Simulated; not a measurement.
# BrBi2C4Tm, a composed functional +U: a self-consistent calculation at fixed positions

Program: an electronic-structure code (development build), plane waves with its own PAW datasets. The cell is a known structure type with other elements put in, at an estimated volume. It was generated, and needn't be a real material.

## Input

Lengths are in Å, energies in eV and positions fractional. Keys for the starting density, mixing and convergence are left out.

```yaml
crystal:
  lattice:
    - [3.86819655, 0.0, 0.0]
    - [0.0, 3.86819655, 0.0]
    - [0.0, 0.0, 9.17577334]
  atoms:
    - { symbol: Br, position: [0.0, 0.0, 0.5] }
    - { symbol: Bi, position: [0.5, 0.5, 0.7293] }
    - { symbol: Bi, position: [0.5, 0.5, 0.2707] }
    - { symbol: C, position: [0.5, 0.0, 0.851] }
    - { symbol: C, position: [0.0, 0.5, 0.851] }
    - { symbol: C, position: [0.5, 0.0, 0.149] }
    - { symbol: C, position: [0.0, 0.5, 0.149] }
    - { symbol: Tm, position: [0.0, 0.0, 0.0] }
kpoints:
  mp_grid: { grid: [5, 5, 2], shift: [0.0, 0.0, 0.0] }
magnetization:
  spin_polarized: false
scf:
  occupations: { method: fermi_dirac }
hamiltonian:
  pseudopotentials: { kind: paw }
  xc: { exchange: rpw86, correlation: pbe }
  hubbard:
    projectors: all-electron-ortho-atomic
    sites: [{ species: Tm, l: f, u: 6.22, j: 0.63 }]
basis:
  ecutwfc: 420
```

## Result

- Free energy: -41763.8530 eV per cell, -5220.4816 eV per atom (its zero depends on the PAW datasets)
- Energy extrapolated to zero smearing: -41763.7374 eV per cell
- Valence electrons: 76
- k-points at the start of the run: 12
- Spin: not polarised

Electrons near each atom are the smooth valence density's integral over a sphere (radii in Å: Br 1.40, Bi 1.40, C 1.06, Tm 1.40). The spheres may overlap, only waves up to 11 Å⁻¹ are summed, and the values aren't ionic charges.

| Atom | Electrons |
|---|---|
| Br 1 | 6.08 |
| Bi 2 | 13.03 |
| Bi 3 | 13.03 |
| C 4 | 3.63 |
| C 5 | 3.63 |
| C 6 | 3.63 |
| C 7 | 3.63 |
| Tm 8 | 21.30 |

Eigenvalues of the Hubbard occupation matrices (for one spin):

- Tm 8 4f: 0.25 0.98 0.98 0.98 1.00 1.00 1.00

Long-wave Fourier components of the smooth valence density, as its integral over the cell times exp(-iG·r), in electrons:

| h k l | d, Å | Re | Im |
|---|---|---|---|
| 0 0 1 | 9.176 | 20.8 | 0.00 |
| 0 0 2 | 4.588 | -1.00 | 0.00 |
| 0 1 0 | 3.868 | 2.46 | 0.00 |
| 1 0 0 | 3.868 | 2.46 | 0.00 |
| 0 1 1 | 3.564 | 15.9 | 0.00 |
| 0 1 -1 | 3.564 | 15.9 | 0.00 |
| 1 0 1 | 3.564 | 15.9 | 0.00 |
| 1 0 -1 | 3.564 | 15.9 | 0.00 |
| 0 0 3 | 3.059 | 10.0 | 0.00 |
| 0 1 2 | 2.957 | 33.4 | 0.00 |
| 0 1 -2 | 2.957 | 33.4 | 0.00 |
| 1 0 2 | 2.957 | 33.4 | 0.00 |
| 1 0 -2 | 2.957 | 33.4 | 0.00 |
| 1 1 0 | 2.735 | 22.8 | 0.00 |

This state isn't known to be the ground state.
